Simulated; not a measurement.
# PbO6Li8, PBE: a self-consistent calculation at fixed positions

Program: an electronic-structure code (development build), plane waves with its own PAW datasets. The cell is strained, with displaced atoms. It was generated, and needn't be a real material.

## Input

Lengths are in Å, energies in eV and positions fractional. Keys for the starting density, mixing and convergence are left out.

```yaml
crystal:
  lattice:
    - [5.547413, 0.023529, 0.059804]
    - [-2.75333, 4.783852, -0.164378]
    - [0.042627, -3.343025, 5.478026]
  atoms:
    - { symbol: Pb, position: [0.959773, 0.960594, 0.981765] }
    - { symbol: O, position: [0.418981, 0.141235, 0.228137] }
    - { symbol: O, position: [0.101074, 0.493596, 0.265038] }
    - { symbol: O, position: [0.761341, 0.843791, 0.224377] }
    - { symbol: O, position: [0.577653, 0.840696, 0.72648] }
    - { symbol: O, position: [0.906914, 0.463078, 0.729542] }
    - { symbol: O, position: [0.251956, 0.179721, 0.758886] }
    - { symbol: Li, position: [0.360991, 0.722421, 0.07019] }
    - { symbol: Li, position: [0.682289, 0.300095, 0.935879] }
    - { symbol: Li, position: [0.498562, 0.574978, 0.368553] }
    - { symbol: Li, position: [0.740942, 0.248071, 0.365065] }
    - { symbol: Li, position: [0.105245, 0.87271, 0.363777] }
    - { symbol: Li, position: [0.53205, 0.416099, 0.655056] }
    - { symbol: Li, position: [0.247433, 0.721426, 0.627845] }
    - { symbol: Li, position: [0.894292, 0.10836, 0.652447] }
kpoints:
  mp_grid: { grid: [4, 5, 4], shift: [0.0, 0.0, 0.0] }
magnetization:
  spin_polarized: false
scf:
  occupations: { method: tetrahedron }
  lower_state_search: "off"
hamiltonian:
  pseudopotentials: { kind: paw }
  xc: pbe
basis:
  ecutwfc: 420
```

## Result

- Free energy: -16957.4181 eV per cell, -1130.4945 eV per atom (its zero depends on the PAW datasets)
- Valence electrons: 74
- k-points at the start of the run: 42
- Spin: not polarised

Electrons near each atom are the smooth valence density's integral over a sphere (radii in Å: Pb 1.40, O 0.95, Li 1.40). The spheres may overlap, only waves up to 11 Å⁻¹ are summed, and the values aren't ionic charges.

| Atom | Electrons |
|---|---|
| Pb 1 | 12.09 |
| O 2 | 5.67 |
| O 3 | 5.64 |
| O 4 | 5.67 |
| O 5 | 5.72 |
| O 6 | 5.67 |
| O 7 | 5.61 |
| Li 8 | 3.32 |
| Li 9 | 3.18 |
| Li 10 | 3.69 |
| Li 11 | 4.31 |
| Li 12 | 3.57 |
| Li 13 | 3.80 |
| Li 14 | 4.42 |
| Li 15 | 4.37 |

Long-wave Fourier components of the smooth valence density, as its integral over the cell times exp(-iG·r), in electrons:

| h k l | d, Å | Re | Im |
|---|---|---|---|
| 0 0 1 | 5.381 | 5.96 | 1.50 |
| 0 1 -1 | 4.663 | 7.44 | 1.73 |
| 1 0 0 | 4.607 | 6.08 | 2.88 |
| 1 -1 0 | 4.527 | 5.73 | 1.90 |
| 1 -1 1 | 4.199 | 8.21 | 0.28 |
| 1 0 -1 | 4.155 | 8.50 | 1.34 |
| 0 1 0 | 4.023 | 8.07 | 0.88 |
| 0 1 -2 | 3.174 | 2.46 | 4.20 |
| 1 0 1 | 3.081 | 3.82 | 2.76 |
| 1 -1 -1 | 3.016 | 7.79 | -1.79 |
| 1 1 -1 | 2.779 | -9.56 | 2.12 |
| 2 -1 0 | 2.773 | -4.44 | 2.55 |
| 1 -2 1 | 2.756 | -9.28 | 0.42 |
| 1 -1 2 | 2.735 | 9.20 | 0.33 |

This state isn't known to be the ground state.
